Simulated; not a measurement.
# S2Rb4, r2SCAN: a self-consistent calculation at fixed positions

Program: an electronic-structure code (development build), plane waves with its own PAW datasets. The cell is a known structure type with other elements put in, at an estimated volume. It was generated, and needn't be a real material.

## Input

Lengths are in Å, energies in eV and positions fractional. Keys for the starting density, mixing and convergence are left out.

```yaml
crystal:
  lattice:
    - [6.201111, 0.0, 0.0]
    - [0.0, 6.201111, 0.0]
    - [0.0, 0.0, 6.201111]
  atoms:
    - { symbol: S, position: [0.0, 0.0, 0.0] }
    - { symbol: S, position: [0.5, 0.5, 0.5] }
    - { symbol: Rb, position: [0.25, 0.25, 0.25] }
    - { symbol: Rb, position: [0.25, 0.75, 0.75] }
    - { symbol: Rb, position: [0.75, 0.75, 0.25] }
    - { symbol: Rb, position: [0.75, 0.25, 0.75] }
kpoints:
  mp_grid: { grid: [3, 3, 3], shift: [0.5, 0.5, 0.5] }
magnetization:
  spin_polarized: false
scf:
  occupations: { method: fermi_dirac, width: 0.0983 }
  lower_state_search: "off"
hamiltonian:
  pseudopotentials: { kind: paw }
  xc: r2scan
basis:
  ecutwfc: 500
```

## Result

- Free energy: -14925.4841 eV per cell, -2487.5807 eV per atom (its zero depends on the PAW datasets)
- Energy extrapolated to zero smearing: -14925.4833 eV per cell
- Valence electrons: 48
- k-points at the start of the run: 4
- Spin: not polarised

Electrons near each atom are the smooth valence density's integral over a sphere (radii in Å: S 1.32, Rb 1.40). The spheres may overlap, only waves up to 11 Å⁻¹ are summed, and the values aren't ionic charges.

| Atom | Electrons |
|---|---|
| S 1 | 5.50 |
| S 2 | 5.50 |
| Rb 3 | 7.59 |
| Rb 4 | 7.59 |
| Rb 5 | 7.59 |
| Rb 6 | 7.59 |

Long-wave Fourier components of the smooth valence density, as its integral over the cell times exp(-iG·r), in electrons:

| h k l | d, Å | Re | Im |
|---|---|---|---|
| 0 1 1 | 4.385 | 9.15 | 0.00 |
| 0 1 -1 | 4.385 | 9.15 | 0.00 |
| 1 0 1 | 4.385 | 9.15 | 0.00 |
| 1 0 -1 | 4.385 | 9.15 | 0.00 |
| 1 1 0 | 4.385 | 9.15 | 0.00 |
| 1 -1 0 | 4.385 | 9.15 | 0.00 |
| 1 1 1 | 3.580 | 0.00 | 20.3 |
| 1 1 -1 | 3.580 | 0.00 | -20.3 |
| 1 -1 1 | 3.580 | 0.00 | -20.3 |
| 1 -1 -1 | 3.580 | 0.00 | 20.3 |
| 0 0 2 | 3.101 | -11.9 | 0.00 |
| 0 2 0 | 3.101 | -11.9 | 0.00 |
| 2 0 0 | 3.101 | -11.9 | 0.00 |
| 1 1 2 | 2.532 | 3.58 | 0.00 |

This state isn't known to be the ground state.
